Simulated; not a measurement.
# Er2Ni2Sb2, PBE +U: a self-consistent calculation at fixed positions

Program: an electronic-structure code (development build), plane waves with its own PAW datasets. The cell is strained, with displaced atoms. It was generated, and needn't be a real material.

## Input

Lengths are in Å, energies in eV and positions fractional. Keys for the starting density, mixing and convergence are left out.

```yaml
crystal:
  lattice:
    - [-3.211468, 0.000191, 3.213583]
    - [3.199668, 0.004023, 3.201783]
    - [0.003832, 6.411937, 0.004215]
  atoms:
    - { symbol: Er, position: [0.041572, 0.984092, 0.500462] }
    - { symbol: Er, position: [0.480442, 0.556387, 0.041842] }
    - { symbol: Ni, position: [0.960557, 0.610302, 0.246389] }
    - { symbol: Ni, position: [0.424821, 0.949835, 0.770981] }
    - { symbol: Sb, position: [0.006062, 0.08141, 0.028235] }
    - { symbol: Sb, position: [0.51498, 0.516722, 0.487102] }
kpoints:
  mp_grid: { grid: [4, 4, 3], shift: [0.5, 0.5, 0.5] }
magnetization:
  spin_polarized: false
scf:
  occupations: { method: fermi_dirac }
hamiltonian:
  pseudopotentials: { kind: paw }
  xc: pbe
  hubbard:
    projectors: all-electron-ortho-atomic
    sites: [{ species: Ni, l: d, u_eff: 2.51 }]
basis:
  ecutwfc: 420
```

## Result

- Free energy: -48820.9181 eV per cell, -8136.8197 eV per atom (its zero depends on the PAW datasets)
- Energy extrapolated to zero smearing: -48820.3193 eV per cell
- Valence electrons: 110
- k-points at the start of the run: 24
- Spin: not polarised

Electrons near each atom are the smooth valence density's integral over a sphere (radii in Å: Er 1.40, Ni 1.38, Sb 1.40). The spheres may overlap, only waves up to 11 Å⁻¹ are summed, and the values aren't ionic charges.

| Atom | Electrons |
|---|---|
| Er 1 | 20.19 |
| Er 2 | 20.20 |
| Ni 3 | 17.99 |
| Ni 4 | 17.73 |
| Sb 5 | 13.27 |
| Sb 6 | 13.26 |

Eigenvalues of the Hubbard occupation matrices (for one spin):

- Ni 3 3d: 0.89 0.89 0.90 0.91 0.92
- Ni 4 3d: 0.88 0.90 0.91 0.91 0.92

Long-wave Fourier components of the smooth valence density, as its integral over the cell times exp(-iG·r), in electrons:

| h k l | d, Å | Re | Im |
|---|---|---|---|
| 0 0 1 | 6.412 | 1.76 | -8.59 |
| 1 0 0 | 4.543 | 0.81 | -9.51 |
| 0 1 0 | 4.527 | 2.45 | 18.6 |
| 1 0 1 | 3.707 | -2.43 | -24.3 |
| 1 0 -1 | 3.707 | -22.3 | 24.5 |
| 0 1 1 | 3.701 | -4.66 | 27.4 |
| 0 1 -1 | 3.695 | -15.9 | -30.2 |
| 1 1 0 | 3.208 | 24.2 | -16.6 |
| 0 0 2 | 3.206 | 18.5 | -6.37 |
| 1 -1 0 | 3.205 | 23.1 | -7.65 |
| 1 1 1 | 2.870 | 10.1 | -7.48 |
| 1 -1 -1 | 2.869 | 2.27 | 25.0 |
| 1 1 -1 | 2.867 | -16.8 | -1.92 |
| 1 -1 1 | 2.866 | -10.4 | 3.91 |

This state isn't known to be the ground state.
